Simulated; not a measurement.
# Pt4Sn4Hf4, a composed functional: a self-consistent calculation at fixed positions

Program: an electronic-structure code (development build), plane waves with its own PAW datasets. The cell is strained, with displaced atoms. It was generated, and needn't be a real material.

## Input

Lengths are in Å, energies in eV and positions fractional. Keys for the starting density, mixing and convergence are left out.

```yaml
crystal:
  lattice:
    - [-6.13139, -0.097041, -0.036068]
    - [0.036068, -0.018538, 6.42555]
    - [3.180771, 6.52007, 3.212271]
  atoms:
    - { symbol: Pt, position: [0.758933, 0.226155, 0.491706] }
    - { symbol: Pt, position: [0.252442, 0.795654, 0.457702] }
    - { symbol: Pt, position: [0.965015, 0.52011, 0.992257] }
    - { symbol: Pt, position: [0.495487, 0.032483, 0.985964] }
    - { symbol: Sn, position: [0.004761, 0.015061, 0.986319] }
    - { symbol: Sn, position: [0.469204, 0.521479, 0.980797] }
    - { symbol: Sn, position: [0.751552, 0.739283, 0.496814] }
    - { symbol: Sn, position: [0.2494, 0.235278, 0.524467] }
    - { symbol: Hf, position: [0.886709, 0.121464, 0.257327] }
    - { symbol: Hf, position: [0.342818, 0.612681, 0.210719] }
    - { symbol: Hf, position: [0.62837, 0.865264, 0.73681] }
    - { symbol: Hf, position: [0.121232, 0.397214, 0.757834] }
kpoints:
  mp_grid: { grid: [4, 3, 3], shift: [0.0, 0.0, 0.0] }
magnetization:
  spin_polarized: false
scf:
  occupations: { method: fermi_dirac }
  lower_state_search: "off"
hamiltonian:
  pseudopotentials: { kind: paw }
  xc:
    exchange: { pbe: { weight: 1.0, kappa: 0.817, mu: 0.1618 } }
    correlation: pbe
basis:
  ecutwfc: 420
```

## Result

- Free energy: -136185.1835 eV per cell, -11348.7653 eV per atom (its zero depends on the PAW datasets)
- Energy extrapolated to zero smearing: -136185.0494 eV per cell
- Valence electrons: 232
- k-points at the start of the run: 19
- Spin: not polarised

Electrons near each atom are the smooth valence density's integral over a sphere (radii in Å: Pt 1.40, Sn 1.40, Hf 1.40). The spheres may overlap, only waves up to 11 Å⁻¹ are summed, and the values aren't ionic charges.

| Atom | Electrons |
|---|---|
| Pt 1 | 17.00 |
| Pt 2 | 17.06 |
| Pt 3 | 17.22 |
| Pt 4 | 16.96 |
| Sn 5 | 12.49 |
| Sn 6 | 12.66 |
| Sn 7 | 12.50 |
| Sn 8 | 12.47 |
| Hf 9 | 24.32 |
| Hf 10 | 24.24 |
| Hf 11 | 24.35 |
| Hf 12 | 24.31 |

Long-wave Fourier components of the smooth valence density, as the integral over the cell of the density times exp(-iG·r), in electrons:

| h k l | d, Å | Re | Im |
|---|---|---|---|
| 0 0 1 | 6.478 | 4.39 | 1.90 |
| 0 1 0 | 5.770 | 2.92 | 1.28 |
| 0 1 1 | 5.742 | -13.6 | -1.36 |
| 1 0 -1 | 5.608 | 2.68 | -2.47 |
| 1 0 0 | 5.476 | 6.01 | -3.08 |
| 1 -1 -1 | 4.461 | -0.36 | -2.80 |
| 1 1 0 | 4.409 | -1.20 | 2.33 |
| 1 -1 -2 | 3.706 | -18.8 | -71.6 |
| 1 1 -1 | 3.691 | -9.38 | 87.3 |
| 1 -1 0 | 3.643 | -13.7 | 71.0 |
| 1 1 1 | 3.601 | -5.59 | -74.5 |
| 0 1 -1 | 3.594 | -12.0 | 5.12 |
| 1 0 -2 | 3.583 | -2.09 | -4.82 |
| 0 1 2 | 3.575 | 9.65 | 4.11 |

This state isn't known to be the ground state.
